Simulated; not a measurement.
# HfSrO3Li4Ag2Sn2, PBE: a self-consistent calculation at fixed positions

Program: an electronic-structure code (development build), plane waves with its own PAW datasets. The cell is a stack of two films. It was generated, and needn't be a real material.

## Input

Lengths are in Å, energies in eV and positions fractional. Keys for the starting density, mixing and convergence are left out.

```yaml
crystal:
  lattice:
    - [6.196734, 0.027126, -0.132016]
    - [0.019181, 4.237232, 0.002191]
    - [-0.178914, 0.004198, 8.305982]
  atoms:
    - { symbol: Hf, position: [0.598788, 0.592152, 0.243487] }
    - { symbol: Sr, position: [0.072974, 0.124713, 0.228604] }
    - { symbol: O, position: [0.8335, 0.625581, 0.090009] }
    - { symbol: O, position: [0.337189, 0.630292, 0.07598] }
    - { symbol: O, position: [0.601699, 0.136477, 0.232709] }
    - { symbol: Li, position: [0.70988, 0.408234, 0.53457] }
    - { symbol: Li, position: [0.226584, 0.87575, 0.833314] }
    - { symbol: Ag, position: [0.965653, 0.893228, 0.538233] }
    - { symbol: Ag, position: [0.465441, 0.406595, 0.830602] }
    - { symbol: Li, position: [0.442826, 0.908304, 0.522508] }
    - { symbol: Li, position: [0.953299, 0.381086, 0.854192] }
    - { symbol: Sn, position: [0.207774, 0.389788, 0.51984] }
    - { symbol: Sn, position: [0.715406, 0.919056, 0.821396] }
kpoints:
  mp_grid: { grid: [3, 4, 2], shift: [0.0, 0.5, 0.0] }
magnetization:
  spin_polarized: false
scf:
  occupations: { method: fermi_dirac }
  lower_state_search: "off"
hamiltonian:
  pseudopotentials: { kind: paw }
  xc: pbe
basis:
  ecutwfc: 420
```

## Result

- Free energy: -49020.3394 eV per cell, -3770.7953 eV per atom (its zero depends on the PAW datasets)
- Energy extrapolated to zero smearing: -49020.2826 eV per cell
- Valence electrons: 132
- k-points at the start of the run: 12
- Spin: not polarised

Electrons near each atom are the smooth valence density's integral over a sphere (radii in Å: Hf 1.40, Sr 1.40, O 0.95, Li 1.40, Ag 1.40, Sn 1.40). The spheres may overlap, only waves up to 11 Å⁻¹ are summed, and the values aren't ionic charges.

| Atom | Electrons |
|---|---|
| Hf 1 | 24.38 |
| Sr 2 | 8.09 |
| O 3 | 5.63 |
| O 4 | 5.56 |
| O 5 | 5.68 |
| Li 6 | 2.88 |
| Li 7 | 2.76 |
| Ag 8 | 18.28 |
| Ag 9 | 18.17 |
| Li 10 | 2.93 |
| Li 11 | 2.80 |
| Sn 12 | 12.51 |
| Sn 13 | 12.34 |

Long-wave Fourier components of the smooth valence density, as its integral over the cell times exp(-iG·r), in electrons:

| h k l | d, Å | Re | Im |
|---|---|---|---|
| 0 0 1 | 8.300 | -5.37 | -5.99 |
| 1 0 0 | 6.192 | -16.0 | 13.3 |
| 1 0 -1 | 5.068 | -31.4 | 3.23 |
| 1 0 1 | 4.864 | -15.1 | 13.9 |
| 0 1 0 | 4.237 | -16.4 | 9.92 |
| 0 0 2 | 4.150 | -14.9 | 0.11 |
| 0 1 1 | 3.776 | -4.06 | 12.6 |
| 0 1 -1 | 3.772 | -19.7 | -10.1 |
| 1 0 -2 | 3.518 | 36.3 | -3.80 |
| 1 1 0 | 3.511 | 14.1 | 9.02 |
| 1 -1 0 | 3.482 | 45.4 | 3.61 |
| 1 0 2 | 3.381 | 31.3 | -35.8 |
| 1 1 -1 | 3.261 | 33.2 | -4.45 |
| 1 -1 -1 | 3.240 | -4.26 | 5.19 |

This state isn't known to be the ground state.
